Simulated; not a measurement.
# Os2Ga4Ru2F6, LDA: a self-consistent calculation at fixed positions

Program: an electronic-structure code (development build), plane waves with its own PAW datasets. The cell is a stack of two films. It was generated, and needn't be a real material.

## Input

Lengths are in Å, energies in eV and positions fractional. Keys for the starting density, mixing and convergence are left out.

```yaml
crystal:
  lattice:
    - [5.257883, -0.011318, -0.040803]
    - [-2.400071, -4.41576, -0.038578]
    - [-0.073679, 0.123003, 9.306358]
  atoms:
    - { symbol: Os, position: [0.638968, 0.113268, 0.112284], spin: 2.0 }
    - { symbol: Os, position: [0.091035, 0.617321, 0.358052], spin: 2.0 }
    - { symbol: Ga, position: [0.931559, 0.798966, 0.110889], spin: 0.0 }
    - { symbol: Ga, position: [0.293353, 0.45756, 0.094482], spin: 0.0 }
    - { symbol: Ga, position: [0.724561, 0.89657, 0.319993], spin: 0.0 }
    - { symbol: Ga, position: [0.44086, 0.264094, 0.314329], spin: 0.0 }
    - { symbol: Ru, position: [0.346272, 0.541731, 0.71997], spin: 2.0 }
    - { symbol: Ru, position: [0.767393, 0.289653, 0.497596], spin: 2.0 }
    - { symbol: F, position: [0.238522, 0.299691, 0.93975], spin: 0.0 }
    - { symbol: F, position: [0.195376, 0.785291, 0.789111], spin: 0.0 }
    - { symbol: F, position: [0.12239, 0.270475, 0.61461], spin: 0.0 }
    - { symbol: F, position: [0.567396, 0.820206, 0.528393], spin: 0.0 }
    - { symbol: F, position: [0.609678, 0.32192, 0.681199], spin: 0.0 }
    - { symbol: F, position: [0.707216, 0.87073, 0.873772], spin: 0.0 }
kpoints:
  mp_grid: { grid: [4, 4, 2], shift: [0.0, 0.0, 0.5] }
magnetization:
  spin_polarized: true
scf:
  occupations: { method: fermi_dirac }
hamiltonian:
  pseudopotentials: { kind: paw }
  xc: lda
basis:
  ecutwfc: 420
```

## Result

- Free energy: -53329.0014 eV per cell, -3809.2144 eV per atom (its zero depends on the PAW datasets)
- Energy extrapolated to zero smearing: -53328.8429 eV per cell
- Valence electrons: 158
- k-points at the start of the run: 16
- Spin: collinear
- Total spin moment of the cell: about 1.2 μB

Electrons near each atom are the smooth valence density's integral over a sphere (radii in Å: Os 1.40, Ga 1.40, Ru 1.40, F 0.96). The spheres may overlap, only waves up to 11 Å⁻¹ are summed, and the values aren't ionic charges. The spin moments are the program's own, from other spheres that don't overlap.

| Atom | Electrons | Spin moment, μB |
|---|---|---|
| Os 1 | 14.66 | -0.07 |
| Os 2 | 14.82 | -0.07 |
| Ga 3 | 11.95 | 0.00 |
| Ga 4 | 13.25 | 0.00 |
| Ga 5 | 12.44 | 0.00 |
| Ga 6 | 12.36 | 0.00 |
| Ru 7 | 16.05 | 0.63 |
| Ru 8 | 15.69 | -0.03 |
| F 9 | 6.83 | 0.01 |
| F 10 | 6.66 | 0.07 |
| F 11 | 6.96 | 0.12 |
| F 12 | 6.68 | 0.01 |
| F 13 | 6.68 | 0.01 |
| F 14 | 6.58 | 0.02 |

Long-wave Fourier components of the smooth valence density, as its integral over the cell times exp(-iG·r), in electrons:

| h k l | d, Å | Re | Im |
|---|---|---|---|
| 0 0 1 | 9.303 | -8.11 | -18.4 |
| 0 0 2 | 4.652 | -6.97 | -8.26 |
| 1 0 0 | 4.624 | -13.3 | 2.27 |
| 0 1 0 | 4.420 | -11.1 | -6.80 |
| 1 -1 0 | 4.411 | -3.73 | 20.1 |
| 1 0 -1 | 4.185 | -14.8 | -6.23 |
| 1 0 1 | 4.098 | 17.6 | -15.7 |
| 0 1 -1 | 4.033 | 8.83 | 19.6 |
| 1 -1 1 | 3.987 | 7.91 | 5.97 |
| 1 -1 -1 | 3.984 | 30.8 | -3.14 |
| 0 1 1 | 3.952 | 8.51 | -4.15 |
| 1 0 -2 | 3.323 | 8.24 | 10.1 |
| 0 1 -2 | 3.247 | 16.1 | -17.6 |
| 1 0 2 | 3.237 | 8.89 | 17.3 |

This state isn't known to be the ground state.
